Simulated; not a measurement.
# Si2Be4O6F2, a composed functional: a self-consistent calculation at fixed positions

Program: an electronic-structure code (development build), plane waves with its own PAW datasets. The cell is a known structure type with other elements put in, then strained and with its atoms displaced. It was generated, and needn't be a real material.

## Input

Lengths are in Å, energies in eV and positions fractional. Keys for the starting density, mixing and convergence are left out.

```yaml
crystal:
  lattice:
    - [4.413047, -0.046956, -0.087053]
    - [-2.247188, 3.954496, -0.053872]
    - [-2.383083, 1.123227, 8.468831]
  atoms:
    - { symbol: Si, position: [0.735301, 0.247597, 0.251379] }
    - { symbol: Si, position: [0.286842, 0.745883, 0.760371] }
    - { symbol: Be, position: [0.401514, 0.550991, 0.319762] }
    - { symbol: Be, position: [0.053405, 0.971308, 0.182334] }
    - { symbol: Be, position: [0.588819, 0.447886, 0.712452] }
    - { symbol: Be, position: [0.910957, 0.041588, 0.789115] }
    - { symbol: O, position: [0.06994, 0.243318, 0.257487] }
    - { symbol: O, position: [0.759213, 0.560586, 0.243875] }
    - { symbol: O, position: [0.406927, 0.931701, 0.241985] }
    - { symbol: O, position: [0.922588, 0.750879, 0.73487] }
    - { symbol: O, position: [0.251771, 0.439192, 0.757734] }
    - { symbol: O, position: [0.565889, 0.107864, 0.746092] }
    - { symbol: F, position: [0.509115, 0.514302, 0.491638] }
    - { symbol: F, position: [0.982102, 0.985966, 0.997861] }
kpoints:
  mp_grid: { grid: [5, 5, 2], shift: [0.0, 0.5, 0.5] }
magnetization:
  spin_polarized: false
scf:
  occupations: { method: fermi_dirac, width: 0.0231 }
  lower_state_search: "off"
hamiltonian:
  pseudopotentials: { kind: paw }
  xc:
    exchange: { pbe: { weight: 1.0, kappa: 1.275, mu: 0.2348 } }
    correlation: pbe
basis:
  ecutwfc: 420
```

## Result

- Free energy: -6702.8523 eV per cell, -478.7752 eV per atom (its zero depends on the PAW datasets)
- Energy extrapolated to zero smearing: -6702.8502 eV per cell
- Valence electrons: 66
- k-points at the start of the run: 25
- Spin: not polarised

Electrons near each atom are the smooth valence density's integral over a sphere (radii in Å: Si 1.40, Be 1.31, O 0.95, F 0.96). The spheres may overlap, only waves up to 11 Å⁻¹ are summed, and the values aren't ionic charges.

| Atom | Electrons |
|---|---|
| Si 1 | 9.54 |
| Si 2 | 9.02 |
| Be 3 | 5.18 |
| Be 4 | 5.19 |
| Be 5 | 5.58 |
| Be 6 | 4.31 |
| O 7 | 6.19 |
| O 8 | 6.13 |
| O 9 | 6.12 |
| O 10 | 6.14 |
| O 11 | 6.20 |
| O 12 | 6.15 |
| F 13 | 6.82 |
| F 14 | 6.79 |

Long-wave Fourier components of the smooth valence density, as its integral over the cell times exp(-iG·r), in electrons:

| h k l | d, Å | Re | Im |
|---|---|---|---|
| 0 0 1 | 8.445 | 0.06 | -0.05 |
| 0 0 2 | 4.223 | -25.2 | 0.07 |
| 0 1 0 | 3.910 | -0.66 | 0.07 |
| 1 -1 -1 | 3.844 | 0.04 | -0.10 |
| 1 0 0 | 3.734 | -0.11 | 0.57 |
| 1 0 -1 | 3.708 | 9.57 | 0.69 |
| 1 -1 0 | 3.701 | 9.35 | -1.31 |
| 0 1 1 | 3.698 | 9.13 | -0.39 |
| 0 1 -1 | 3.415 | 15.2 | 0.64 |
| 1 -1 -2 | 3.325 | 17.4 | 1.21 |
| 1 0 1 | 3.183 | 13.0 | -0.92 |
| 1 0 -2 | 3.134 | -1.50 | 1.84 |
| 1 -1 1 | 3.067 | -0.58 | 0.37 |
| 0 1 2 | 3.031 | 1.94 | 0.76 |

This state isn't known to be the ground state.
